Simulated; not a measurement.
# Dy4Cd2As4, PBE: a self-consistent calculation at fixed positions

Program: an electronic-structure code (development build), plane waves with its own PAW datasets. The cell is a known structure type with other elements put in, then strained and with its atoms displaced. It was generated, and needn't be a real material.

## Input

Lengths are in Å, energies in eV and positions fractional. Keys for the starting density, mixing and convergence are left out.

```yaml
crystal:
  lattice:
    - [4.369322, -0.102808, -0.086857]
    - [2.380108, -8.364145, -0.194816]
    - [0.148252, -0.135921, -7.669655]
  atoms:
    - { symbol: Dy, position: [0.311535, 0.415769, 0.436578], spin: 5.0 }
    - { symbol: Dy, position: [0.76503, 0.58898, 0.891155], spin: -5.0 }
    - { symbol: Dy, position: [0.379383, 0.107748, 0.697179], spin: 5.0 }
    - { symbol: Dy, position: [0.567989, 0.923296, 0.261507], spin: -5.0 }
    - { symbol: Cd, position: [0.118456, 0.794836, 0.582863] }
    - { symbol: Cd, position: [0.878669, 0.135791, 0.054913] }
    - { symbol: As, position: [0.036772, 0.868808, 0.922617] }
    - { symbol: As, position: [0.943026, 0.115939, 0.440738] }
    - { symbol: As, position: [0.282853, 0.364714, 0.974381] }
    - { symbol: As, position: [0.738865, 0.656444, 0.503563] }
kpoints:
  mp_grid: { grid: [4, 2, 3], shift: [0.5, 0.0, 0.0] }
magnetization:
  spin_polarized: true
scf:
  occupations: { method: fermi_dirac }
hamiltonian:
  pseudopotentials: { kind: paw }
  xc: pbe
basis:
  ecutwfc: 420
```

## Result

- Free energy: -78361.6521 eV per cell, -7836.1652 eV per atom (its zero depends on the PAW datasets)
- Energy extrapolated to zero smearing: -78361.3728 eV per cell
- Valence electrons: 180
- k-points at the start of the run: 12
- Spin: collinear
- Total spin moment of the cell: about 0.3 μB

Electrons near each atom are the smooth valence density's integral over a sphere (radii in Å: Dy 1.40, Cd 1.40, As 1.40). The spheres may overlap, only waves up to 11 Å⁻¹ are summed, and the values aren't ionic charges. The spin moments are the program's own, from other spheres that don't overlap.

| Atom | Electrons | Spin moment, μB |
|---|---|---|
| Dy 1 | 17.79 | 4.43 |
| Dy 2 | 17.83 | -4.44 |
| Dy 3 | 17.83 | 4.50 |
| Dy 4 | 17.83 | -4.43 |
| Cd 5 | 18.91 | 0.00 |
| Cd 6 | 18.81 | 0.00 |
| As 7 | 14.11 | 0.01 |
| As 8 | 14.12 | -0.01 |
| As 9 | 14.06 | 0.00 |
| As 10 | 14.29 | 0.01 |

Long-wave Fourier components of the smooth valence density, as its integral over the cell times exp(-iG·r), in electrons:

| h k l | d, Å | Re | Im |
|---|---|---|---|
| 0 1 0 | 8.302 | 19.8 | 3.43 |
| 0 0 1 | 7.662 | -9.38 | 10.5 |
| 0 1 1 | 5.730 | -9.40 | -21.8 |
| 0 1 -1 | 5.536 | 11.3 | -4.95 |
| 1 1 0 | 4.269 | -7.99 | 12.6 |
| 1 0 0 | 4.173 | 13.9 | -1.24 |
| 0 2 0 | 4.151 | 4.63 | -9.23 |
| 0 0 2 | 3.831 | 44.6 | 15.4 |
| 1 1 1 | 3.804 | 7.57 | -7.50 |
| 1 0 1 | 3.708 | 23.4 | 25.3 |
| 0 2 1 | 3.704 | 24.8 | -7.46 |
| 1 1 -1 | 3.658 | 1.66 | -0.62 |
| 1 0 -1 | 3.623 | -4.52 | 7.42 |
| 0 2 -1 | 3.598 | -10.7 | 14.2 |

This state isn't known to be the ground state. An open f shell has many self-consistent states, and a run often ends in a higher one.
